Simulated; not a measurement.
# Y2Rb2Te8, LDA: a self-consistent calculation at fixed positions

Program: an electronic-structure code (development build), plane waves with its own PAW datasets. The cell is a known structure type with other elements put in, at an estimated volume, with no exact symmetry. It was generated, and needn't be a real material.

## Input

Lengths are in Å, energies in eV and positions fractional. Keys for the starting density, mixing and convergence are left out.

```yaml
crystal:
  lattice:
    - [6.79836472, -0.00881236, 0.00722235]
    - [-0.00881236, 6.8173553, -0.01100238]
    - [0.00944655, -0.01439244, 8.91540558]
  atoms:
    - { symbol: "Y", position: [0.264078, 0.23618, 0.487782] }
    - { symbol: "Y", position: [0.76031, 0.752554, 0.477974] }
    - { symbol: Rb, position: [0.225189, 0.239135, 0.972425] }
    - { symbol: Rb, position: [0.774929, 0.746383, 0.015192] }
    - { symbol: Te, position: [0.620502, 0.110682, 0.285659] }
    - { symbol: Te, position: [0.390507, 0.601655, 0.313937] }
    - { symbol: Te, position: [0.887927, 0.370101, 0.313693] }
    - { symbol: Te, position: [0.073357, 0.897541, 0.297743] }
    - { symbol: Te, position: [0.64663, 0.410273, 0.72516] }
    - { symbol: Te, position: [0.372943, 0.899099, 0.725223] }
    - { symbol: Te, position: [0.935975, 0.117498, 0.696454] }
    - { symbol: Te, position: [0.114185, 0.593603, 0.729452] }
kpoints:
  mp_grid: { grid: [3, 3, 2], shift: [0.0, 0.5, 0.5] }
magnetization:
  spin_polarized: false
scf:
  occupations: { method: gaussian, width: 0.2607 }
  lower_state_search: "off"
hamiltonian:
  pseudopotentials: { kind: paw }
  xc: lda
basis:
  ecutwfc: 420
```

## Result

- Free energy: -68460.1338 eV per cell, -5705.0111 eV per atom (its zero depends on the PAW datasets)
- Energy extrapolated to zero smearing: -68460.0940 eV per cell
- Valence electrons: 168
- k-points at the start of the run: 9
- Spin: not polarised

Electrons near each atom are the smooth valence density's integral over a sphere (radii in Å: Y 1.40, Rb 1.40, Te 1.40). The spheres may overlap, only waves up to 11 Å⁻¹ are summed, and the values aren't ionic charges.

| Atom | Electrons |
|---|---|
| Y 1 | 8.82 |
| Y 2 | 8.83 |
| Rb 3 | 7.49 |
| Rb 4 | 7.46 |
| Te 5 | 14.24 |
| Te 6 | 14.13 |
| Te 7 | 14.25 |
| Te 8 | 14.19 |
| Te 9 | 14.09 |
| Te 10 | 14.14 |
| Te 11 | 14.15 |
| Te 12 | 14.12 |

Long-wave Fourier components of the smooth valence density, as its integral over the cell times exp(-iG·r), in electrons:

| h k l | d, Å | Re | Im |
|---|---|---|---|
| 0 0 1 | 8.915 | -34.5 | 0.61 |
| 0 1 0 | 6.817 | 0.49 | -3.23 |
| 1 0 0 | 6.798 | 9.60 | 0.95 |
| 0 1 -1 | 5.424 | -0.42 | 6.23 |
| 1 0 1 | 5.412 | 6.71 | 1.60 |
| 0 1 1 | 5.407 | 0.48 | -1.87 |
| 1 0 -1 | 5.400 | -10.0 | -3.57 |
| 1 -1 0 | 4.820 | -7.13 | -0.69 |
| 1 1 0 | 4.808 | 13.8 | -6.04 |
| 0 0 2 | 4.458 | -56.8 | 15.7 |
| 1 -1 1 | 4.247 | 7.43 | -6.69 |
| 1 -1 -1 | 4.233 | -0.65 | 1.33 |
| 1 1 -1 | 4.233 | -21.3 | 4.62 |
| 1 1 1 | 4.230 | 2.12 | 0.15 |

This state isn't known to be the ground state.
